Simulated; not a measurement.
# RbScS2, r2SCAN: a self-consistent calculation at fixed positions

Program: an electronic-structure code (development build), plane waves with its own PAW datasets. The cell is a slab in vacuum. It was generated, and needn't be a real material.

## Input

Lengths are in Å, energies in eV and positions fractional. Keys for the starting density, mixing and convergence are left out.

```yaml
crystal:
  lattice:
    - [9.165121, 0.0, 0.0]
    - [-0.25733, -3.749787, 0.0]
    - [0.0, 0.0, 17.30341797]
  atoms:
    - { symbol: Rb, position: [0.117199, 0.741254, 0.50774979] }
    - { symbol: Sc, position: [0.610308, 0.771629, 0.49928749] }
    - { symbol: S, position: [0.37686, 0.275807, 0.49123243] }
    - { symbol: S, position: [0.819203, 0.339133, 0.50876757] }
kpoints:
  mp_grid: { grid: [2, 5, 1], shift: [0.5, 0.0, 0.0] }
magnetization:
  spin_polarized: false
scf:
  occupations: { method: gaussian, width: 0.0474 }
  lower_state_search: "off"
hamiltonian:
  pseudopotentials: { kind: paw }
  xc: r2scan
efield:
  axis: 3
  dipole_correction: true
basis:
  ecutwfc: 500
```

## Result

- Free energy: -7234.9442 eV per cell, -1808.7361 eV per atom (its zero depends on the PAW datasets)
- Energy extrapolated to zero smearing: -7234.9442 eV per cell
- Valence electrons: 32
- k-points at the start of the run: 5
- Spin: not polarised

Electrons near each atom are the smooth valence density's integral over a sphere (radii in Å: Rb 1.40, Sc 1.40, S 1.32). The spheres may overlap, only waves up to 11 Å⁻¹ are summed, and the values aren't ionic charges.

| Atom | Electrons |
|---|---|
| Rb 1 | 7.50 |
| Sc 2 | 9.15 |
| S 3 | 5.23 |
| S 4 | 5.26 |

Long-wave Fourier components of the smooth valence density, as its integral over the cell times exp(-iG·r), in electrons:

| h k l | d, Å | Re | Im |
|---|---|---|---|
| 0 0 1 | 17.303 | -31.2 | 0.36 |
| 1 0 0 | 9.144 | -3.46 | 2.15 |
| 0 0 2 | 8.652 | 29.0 | -0.68 |
| 1 0 1 | 8.084 | 3.16 | -1.47 |
| 1 0 -1 | 8.084 | 3.66 | -2.80 |
| 1 0 2 | 6.284 | -2.84 | 0.86 |
| 1 0 -2 | 6.284 | -3.72 | 3.33 |
| 0 0 3 | 5.768 | -25.9 | 0.91 |
| 1 0 3 | 4.878 | 2.58 | -0.41 |
| 1 0 -3 | 4.878 | 3.64 | -3.68 |
| 2 0 0 | 4.572 | -0.76 | -5.82 |
| 2 0 1 | 4.420 | 1.02 | 5.70 |
| 2 0 -1 | 4.420 | 0.39 | 6.02 |
| 0 0 4 | 4.326 | 22.1 | -1.04 |

This state isn't known to be the ground state.
